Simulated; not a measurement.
# La2P2In2, r2SCAN: a self-consistent calculation at fixed positions

Program: an electronic-structure code (development build), plane waves with its own PAW datasets. The cell is a known structure type with other elements put in, then strained and with its atoms displaced. It was generated, and needn't be a real material.

## Input

Lengths are in Å, energies in eV and positions fractional. Keys for the starting density, mixing and convergence are left out.

```yaml
crystal:
  lattice:
    - [2.215091, 3.834552, 0.043093]
    - [-2.202519, 3.827294, 0.034482]
    - [0.016908, 0.087943, 8.639652]
  atoms:
    - { symbol: La, position: [0.005956, 0.988, 0.001594] }
    - { symbol: La, position: [0.008219, 0.987145, 0.507571] }
    - { symbol: P, position: [0.317599, 0.341447, 0.240185] }
    - { symbol: P, position: [0.688463, 0.65657, 0.748269] }
    - { symbol: In, position: [0.340984, 0.322924, 0.739798] }
    - { symbol: In, position: [0.677082, 0.652571, 0.260437] }
kpoints:
  mp_grid: { grid: [5, 5, 2], shift: [0.0, 0.0, 0.5] }
magnetization:
  spin_polarized: false
scf:
  occupations: { method: methfessel_paxton, width: 0.0328 }
  lower_state_search: "off"
hamiltonian:
  pseudopotentials: { kind: paw }
  xc: r2scan
basis:
  ecutwfc: 500
```

## Result

- Free energy: -25275.2591 eV per cell, -4212.5432 eV per atom (its zero depends on the PAW datasets)
- Energy extrapolated to zero smearing: -25275.2590 eV per cell
- Valence electrons: 58
- k-points at the start of the run: 25
- Spin: not polarised

Electrons near each atom are the smooth valence density's integral over a sphere (radii in Å: La 1.40, P 1.39, In 1.40). The spheres may overlap, only waves up to 11 Å⁻¹ are summed, and the values aren't ionic charges.

| Atom | Electrons |
|---|---|
| La 1 | 8.18 |
| La 2 | 8.22 |
| P 3 | 4.56 |
| P 4 | 4.58 |
| In 5 | 11.74 |
| In 6 | 11.72 |

Long-wave Fourier components of the smooth valence density, as its integral over the cell times exp(-iG·r), in electrons:

| h k l | d, Å | Re | Im |
|---|---|---|---|
| 0 0 1 | 8.638 | -1.34 | 0.37 |
| 0 0 2 | 4.319 | -12.6 | -1.17 |
| 1 0 0 | 3.832 | 0.07 | 0.05 |
| 1 1 0 | 3.830 | -0.89 | 0.25 |
| 0 1 0 | 3.821 | -1.13 | 0.15 |
| 1 1 1 | 3.528 | -10.4 | 0.05 |
| 1 0 1 | 3.521 | 11.0 | -0.71 |
| 0 1 1 | 3.504 | 11.2 | 1.16 |
| 0 1 -1 | 3.486 | -10.1 | -1.44 |
| 1 0 -1 | 3.486 | -9.91 | 0.44 |
| 1 1 -1 | 3.475 | 11.3 | 0.37 |
| 1 1 2 | 2.895 | 18.2 | 0.09 |
| 1 0 2 | 2.886 | 13.8 | -1.02 |
| 0 0 3 | 2.879 | 2.59 | 0.39 |

This state isn't known to be the ground state.
